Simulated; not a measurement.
# ZnAgF3, PBE: a self-consistent calculation at fixed positions

Program: an electronic-structure code (development build), plane waves with its own PAW datasets. The cell is strained, with displaced atoms. It was generated, and needn't be a real material.

## Input

Lengths are in Å, energies in eV and positions fractional. Keys for the starting density, mixing and convergence are left out.

```yaml
crystal:
  lattice:
    - [3.857799, -0.001187, -0.005017]
    - [-0.001187, 3.859609, 0.00095]
    - [-0.005017, 0.00095, 3.866437]
  atoms:
    - { symbol: Zn, position: [0.503965, 0.492403, 0.50074] }
    - { symbol: Ag, position: [0.013546, 0.997534, 0.00537] }
    - { symbol: F, position: [0.498646, 0.486743, 0.00055] }
    - { symbol: F, position: [0.987297, 0.473086, 0.483331] }
    - { symbol: F, position: [0.488684, 0.000494, 0.509858] }
kpoints:
  mp_grid: { grid: [5, 5, 5], shift: [0.0, 0.5, 0.5] }
magnetization:
  spin_polarized: false
scf:
  occupations: { method: fermi_dirac }
  lower_state_search: "off"
hamiltonian:
  pseudopotentials: { kind: paw }
  xc: pbe
basis:
  ecutwfc: 420
```

## Result

- Free energy: -13334.4028 eV per cell, -2666.8806 eV per atom (its zero depends on the PAW datasets)
- Energy extrapolated to zero smearing: -13334.4028 eV per cell
- Valence electrons: 52
- k-points at the start of the run: 63
- Spin: not polarised

Electrons near each atom are the smooth valence density's integral over a sphere (radii in Å: Zn 1.40, Ag 1.40, F 0.96). The spheres may overlap, only waves up to 11 Å⁻¹ are summed, and the values aren't ionic charges.

| Atom | Electrons |
|---|---|
| Zn 1 | 12.41 |
| Ag 2 | 17.68 |
| F 3 | 6.75 |
| F 4 | 6.76 |
| F 5 | 6.75 |

Long-wave Fourier components of the smooth valence density, as its integral over the cell times exp(-iG·r), in electrons:

| h k l | d, Å | Re | Im |
|---|---|---|---|
| 0 0 1 | 3.866 | -0.78 | -0.73 |
| 0 1 0 | 3.860 | -0.71 | -1.77 |
| 1 0 0 | 3.858 | -0.88 | -1.01 |
| 1 0 -1 | 2.735 | 14.6 | -0.01 |
| 0 1 1 | 2.732 | 14.5 | 1.46 |
| 0 1 -1 | 2.731 | 14.6 | 0.58 |
| 1 -1 0 | 2.729 | 14.6 | -2.08 |
| 1 1 0 | 2.728 | 14.7 | -1.80 |
| 1 0 1 | 2.727 | 14.6 | -2.57 |
| 1 -1 -1 | 2.232 | 15.9 | -0.74 |
| 1 1 -1 | 2.230 | 15.9 | 1.10 |
| 1 -1 1 | 2.228 | 15.9 | -0.98 |
| 1 1 1 | 2.227 | 15.7 | 0.83 |
| 0 0 2 | 1.933 | 25.9 | -0.31 |

This state isn't known to be the ground state.
